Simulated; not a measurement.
# TlS2Cr, PBE: a self-consistent calculation at fixed positions

Program: an electronic-structure code (development build), plane waves with its own PAW datasets. The cell is a slab in vacuum. It was generated, and needn't be a real material.

## Input

Lengths are in Å, energies in eV and positions fractional. Keys for the starting density, mixing and convergence are left out.

```yaml
crystal:
  lattice:
    - [7.649173, 0.0, 0.0]
    - [-2.505065, 8.568573, 0.0]
    - [0.0, 0.0, 11.485272]
  atoms:
    - { symbol: Tl, position: [0.507117, 0.392492, 0.063052] }
    - { symbol: S, position: [0.179848, 0.537528, 0.039653] }
    - { symbol: Cr, position: [0.008434, 0.288071, 0.082625] }
    - { symbol: S, position: [0.840377, 0.675028, 0.019093] }
kpoints:
  mp_grid: { grid: [3, 2, 1], shift: [0.0, 0.0, 0.0] }
magnetization:
  spin_polarized: false
scf:
  occupations: { method: fermi_dirac }
  lower_state_search: "off"
hamiltonian:
  pseudopotentials: { kind: paw }
  xc: pbe
basis:
  ecutwfc: 420
```

## Result

- Free energy: -16618.3963 eV per cell, -4154.5991 eV per atom (its zero depends on the PAW datasets)
- Energy extrapolated to zero smearing: -16618.1185 eV per cell
- Valence electrons: 39
- k-points at the start of the run: 4
- Spin: not polarised

Electrons near each atom are the smooth valence density's integral over a sphere (radii in Å: Tl 1.40, S 1.32, Cr 1.40). The spheres may overlap, only waves up to 11 Å⁻¹ are summed, and the values aren't ionic charges.

| Atom | Electrons |
|---|---|
| Tl 1 | 11.10 |
| S 2 | 5.03 |
| Cr 3 | 12.77 |
| S 4 | 4.88 |

Long-wave Fourier components of the smooth valence density, as its integral over the cell times exp(-iG·r), in electrons:

| h k l | d, Å | Re | Im |
|---|---|---|---|
| 0 0 1 | 11.485 | 34.2 | -13.4 |
| 0 1 0 | 8.569 | -20.3 | -13.5 |
| 1 0 0 | 7.342 | 6.62 | -0.51 |
| 0 1 1 | 6.868 | -25.9 | -4.71 |
| 0 1 -1 | 6.868 | -10.2 | -17.6 |
| 1 -1 0 | 6.558 | 5.37 | 4.40 |
| 1 0 1 | 6.186 | 4.70 | -3.08 |
| 1 0 -1 | 6.186 | 6.36 | 2.42 |
| 0 0 2 | 5.743 | 22.5 | -21.4 |
| 1 -1 1 | 5.695 | 8.45 | 1.84 |
| 1 -1 -1 | 5.695 | 1.31 | 4.79 |
| 1 1 0 | 4.933 | -1.22 | -0.52 |
| 0 1 2 | 4.770 | -25.0 | 4.97 |
| 0 1 -2 | 4.770 | 0.18 | -15.8 |

This state isn't known to be the ground state.
